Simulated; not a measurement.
# Mo2H4Si6Ba2Cr2S4, PBE: a self-consistent calculation at fixed positions

Program: an electronic-structure code (development build), plane waves with its own PAW datasets. The cell is a stack of two films. It was generated, and needn't be a real material.

## Input

Lengths are in Å, energies in eV and positions fractional. Keys for the starting density, mixing and convergence are left out.

```yaml
crystal:
  lattice:
    - [8.939235, -0.013473, -0.044121]
    - [-0.007024, 4.39399, 0.055545]
    - [-0.042581, 0.102818, 8.470784]
  atoms:
    - { symbol: Mo, position: [0.336057, 0.975043, 0.108532] }
    - { symbol: Mo, position: [0.120069, 0.492036, 0.09392] }
    - { symbol: H, position: [0.743265, 0.974575, 0.27616] }
    - { symbol: H, position: [0.679127, 0.498353, 0.29399] }
    - { symbol: H, position: [0.983289, 0.960657, 0.09881] }
    - { symbol: H, position: [0.428166, 0.464113, 0.109416] }
    - { symbol: Si, position: [0.919358, 0.664987, 0.292134] }
    - { symbol: Si, position: [0.493163, 0.166641, 0.287884] }
    - { symbol: Si, position: [0.166309, 0.184718, 0.301406] }
    - { symbol: Si, position: [0.28088, 0.662686, 0.29824] }
    - { symbol: Si, position: [0.851602, 0.324507, 0.105434] }
    - { symbol: Si, position: [0.577727, 0.832132, 0.100736] }
    - { symbol: Ba, position: [0.066753, 0.14061, 0.540122] }
    - { symbol: Ba, position: [0.422126, 0.643646, 0.806901] }
    - { symbol: Cr, position: [0.847617, 0.646527, 0.821788] }
    - { symbol: Cr, position: [0.671748, 0.120677, 0.544118] }
    - { symbol: S, position: [0.800876, 0.652659, 0.549252] }
    - { symbol: S, position: [0.708101, 0.129828, 0.82533] }
    - { symbol: S, position: [0.104522, 0.629877, 0.812684] }
    - { symbol: S, position: [0.410681, 0.131197, 0.549592] }
kpoints:
  mp_grid: { grid: [2, 4, 2], shift: [0.0, 0.0, 0.5] }
magnetization:
  spin_polarized: false
scf:
  occupations: { method: fermi_dirac }
  lower_state_search: "off"
hamiltonian:
  pseudopotentials: { kind: paw }
  xc: pbe
basis:
  ecutwfc: 420
```

## Result

- Free energy: -36043.6101 eV per cell, -1802.1805 eV per atom (its zero depends on the PAW datasets)
- Energy extrapolated to zero smearing: -36043.3255 eV per cell
- Valence electrons: 128
- k-points at the start of the run: 8
- Spin: not polarised

Electrons near each atom are the smooth valence density's integral over a sphere (radii in Å: Mo 1.40, H 0.66, Si 1.40, Ba 1.40, Cr 1.40, S 1.32). The spheres may overlap, only waves up to 11 Å⁻¹ are summed, and the values aren't ionic charges.

| Atom | Electrons |
|---|---|
| Mo 1 | 13.39 |
| Mo 2 | 13.01 |
| H 3 | 0.54 |
| H 4 | 0.52 |
| H 5 | 0.56 |
| H 6 | 0.58 |
| Si 7 | 3.37 |
| Si 8 | 3.70 |
| Si 9 | 4.38 |
| Si 10 | 4.01 |
| Si 11 | 3.27 |
| Si 12 | 3.46 |
| Ba 13 | 7.70 |
| Ba 14 | 7.48 |
| Cr 15 | 13.27 |
| Cr 16 | 13.29 |
| S 17 | 5.45 |
| S 18 | 5.33 |
| S 19 | 5.45 |
| S 20 | 5.42 |

Long-wave Fourier components of the smooth valence density, as its integral over the cell times exp(-iG·r), in electrons:

| h k l | d, Å | Re | Im |
|---|---|---|---|
| 1 0 0 | 8.939 | 3.71 | 0.06 |
| 0 0 1 | 8.469 | 5.48 | 3.14 |
| 1 0 -1 | 6.178 | 26.7 | -17.9 |
| 1 0 1 | 6.117 | -16.5 | -14.9 |
| 2 0 0 | 4.469 | -10.5 | 1.94 |
| 0 1 0 | 4.393 | 1.69 | 2.70 |
| 0 0 2 | 4.234 | 3.38 | -14.7 |
| 2 0 -1 | 3.969 | 6.51 | 11.4 |
| 1 -1 0 | 3.947 | -20.5 | -5.17 |
| 0 1 1 | 3.940 | -23.4 | 10.2 |
| 1 1 0 | 3.938 | -19.8 | 6.80 |
| 2 0 1 | 3.937 | -4.74 | 9.14 |
| 0 1 -1 | 3.861 | -7.13 | 22.6 |
| 1 0 -2 | 3.841 | 10.5 | -3.31 |

This state isn't known to be the ground state.
